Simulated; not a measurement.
# Tm2O2I2, PBE: a self-consistent calculation at fixed positions

Program: an electronic-structure code (development build), plane waves with its own PAW datasets. The cell is strained, with displaced atoms. It was generated, and needn't be a real material.

## Input

Lengths are in Å, energies in eV and positions fractional. Keys for the starting density, mixing and convergence are left out.

```yaml
crystal:
  lattice:
    - [3.952402, 0.036156, 0.042337]
    - [0.036156, 3.996359, -0.093851]
    - [0.099827, -0.221291, 9.051215]
  atoms:
    - { symbol: Tm, position: [0.012754, 0.507822, 0.118205] }
    - { symbol: Tm, position: [0.512441, 0.004456, 0.873642] }
    - { symbol: O, position: [0.99222, 0.011863, 0.010443] }
    - { symbol: O, position: [0.497545, 0.510304, 0.007078] }
    - { symbol: I, position: [0.986836, 0.494489, 0.678799] }
    - { symbol: I, position: [0.511777, 0.990276, 0.320178] }
kpoints:
  mp_grid: { grid: [5, 5, 2], shift: [0.5, 0.5, 0.0] }
magnetization:
  spin_polarized: false
scf:
  occupations: { method: fermi_dirac, width: 0.0213 }
  lower_state_search: "off"
hamiltonian:
  pseudopotentials: { kind: paw }
  xc: pbe
basis:
  ecutwfc: 420
```

## Result

- Free energy: -41991.3364 eV per cell, -6998.5561 eV per atom (its zero depends on the PAW datasets)
- Energy extrapolated to zero smearing: -41991.2994 eV per cell
- Valence electrons: 92
- k-points at the start of the run: 26
- Spin: not polarised

Electrons near each atom are the smooth valence density's integral over a sphere (radii in Å: Tm 1.40, O 0.95, I 1.40). The spheres may overlap, only waves up to 11 Å⁻¹ are summed, and the values aren't ionic charges.

| Atom | Electrons |
|---|---|
| Tm 1 | 20.97 |
| Tm 2 | 20.81 |
| O 3 | 5.67 |
| O 4 | 5.68 |
| I 5 | 15.13 |
| I 6 | 15.10 |

Long-wave Fourier components of the smooth valence density, as its integral over the cell times exp(-iG·r), in electrons:

| h k l | d, Å | Re | Im |
|---|---|---|---|
| 0 0 1 | 9.042 | 29.2 | 0.09 |
| 0 0 2 | 4.521 | -4.63 | -1.22 |
| 0 1 0 | 3.992 | 0.00 | 0.68 |
| 1 0 0 | 3.951 | -0.02 | 2.09 |
| 0 1 -1 | 3.719 | -2.50 | -2.50 |
| 1 0 1 | 3.651 | -1.45 | -3.56 |
| 1 0 -1 | 3.591 | 2.51 | 2.23 |
| 0 1 1 | 3.589 | 1.39 | 2.83 |
| 0 1 -2 | 3.067 | -2.18 | -47.7 |
| 0 0 3 | 3.014 | 7.52 | -2.95 |
| 1 0 2 | 3.009 | -0.71 | -48.2 |
| 1 0 -2 | 2.943 | 4.01 | 45.5 |
| 0 1 2 | 2.923 | -1.25 | 45.8 |
| 1 1 0 | 2.835 | -40.5 | 2.24 |

This state isn't known to be the ground state.
